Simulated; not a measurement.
# LiRhCl6, r2SCAN with spin-orbit coupling: a self-consistent calculation at fixed positions

Program: an electronic-structure code (development build), plane waves with its own PAW datasets. The cell is a known structure type with other elements put in, at an estimated volume. It was generated, and needn't be a real material.

## Input

Lengths are in Å, energies in eV and positions fractional. Keys for the starting density, mixing and convergence are left out.

```yaml
crystal:
  lattice:
    - [3.239884, 5.61164, 0.0]
    - [-3.239884, 5.61164, 0.0]
    - [0.0, -3.741093, 5.833648]
  atoms:
    - { symbol: Li, position: [0.5, 0.5, 0.5] }
    - { symbol: Rh, position: [0.0, 0.0, 0.0], spin: 1, spin_axis: [0.0, -0.53983, 0.84178] }
    - { symbol: Cl, position: [0.2352, 0.8902, 0.7615] }
    - { symbol: Cl, position: [0.6361, 0.2352, 0.7615] }
    - { symbol: Cl, position: [0.8902, 0.6361, 0.7615] }
    - { symbol: Cl, position: [0.7648, 0.1098, 0.2385] }
    - { symbol: Cl, position: [0.3639, 0.7648, 0.2385] }
    - { symbol: Cl, position: [0.1098, 0.3639, 0.2385] }
kpoints:
  mp_grid: { grid: [4, 4, 3], shift: [0.0, 0.0, 0.0] }
magnetization:
  noncollinear: true
  spin_orbit: true
scf:
  occupations: { method: fermi_dirac }
hamiltonian:
  pseudopotentials: { kind: paw_fr }
  xc: r2scan
basis:
  ecutwfc: 500
```

## Result

- Free energy: -13118.7291 eV per cell, -1639.8411 eV per atom (its zero depends on the PAW datasets)
- Energy extrapolated to zero smearing: -13118.6292 eV per cell
- Valence electrons: 62
- k-points at the start of the run: 26
- Spin: spinor wavefunctions
- Total spin moment of the cell: about (0.0, -1.0, 1.6) μB

Electrons near each atom are the smooth valence density's integral over a sphere (radii in Å: Li 1.40, Rh 1.40, Cl 1.28). The spheres may overlap, only waves up to 11 Å⁻¹ are summed, and the values aren't ionic charges. The spin moments are the program's own, under a smooth weight round each atom that overlaps its neighbours', so an atom can show some of a neighbour's spin and they needn't add up to the total.

| Atom | Electrons | Spin moment (x, y, z), μB |
|---|---|---|
| Li 1 | 2.46 | 0.00, 0.00, 0.00 |
| Rh 2 | 16.00 | 0.00, -0.37, 0.58 |
| Cl 3 | 6.11 | 0.00, -0.08, 0.12 |
| Cl 4 | 6.11 | 0.00, -0.08, 0.12 |
| Cl 5 | 6.11 | 0.00, -0.08, 0.12 |
| Cl 6 | 6.11 | 0.00, -0.08, 0.12 |
| Cl 7 | 6.11 | 0.00, -0.08, 0.12 |
| Cl 8 | 6.11 | 0.00, -0.08, 0.12 |

Long-wave Fourier components of the smooth valence density, as its integral over the cell times exp(-iG·r), in electrons:

| h k l | d, Å | Re | Im |
|---|---|---|---|
| 0 0 1 | 5.834 | 14.8 | 0.00 |
| 1 0 0 | 5.344 | 14.3 | 0.00 |
| 0 1 0 | 5.344 | 14.3 | 0.00 |
| 1 1 -1 | 5.344 | 14.3 | 0.00 |
| 1 0 -1 | 4.724 | 20.0 | 0.00 |
| 0 1 -1 | 4.724 | 20.0 | 0.00 |
| 1 1 0 | 4.724 | 20.0 | 0.00 |
| 1 0 1 | 3.450 | 10.2 | 0.00 |
| 0 1 1 | 3.450 | 10.2 | 0.00 |
| 1 1 -2 | 3.450 | 10.2 | 0.00 |
| 1 -1 0 | 3.240 | 2.27 | 0.00 |
| 2 1 -1 | 3.240 | 2.28 | 0.00 |
| 1 2 -1 | 3.240 | 2.28 | 0.00 |
| 0 1 -2 | 2.970 | 7.56 | 0.00 |

This state isn't known to be the ground state.
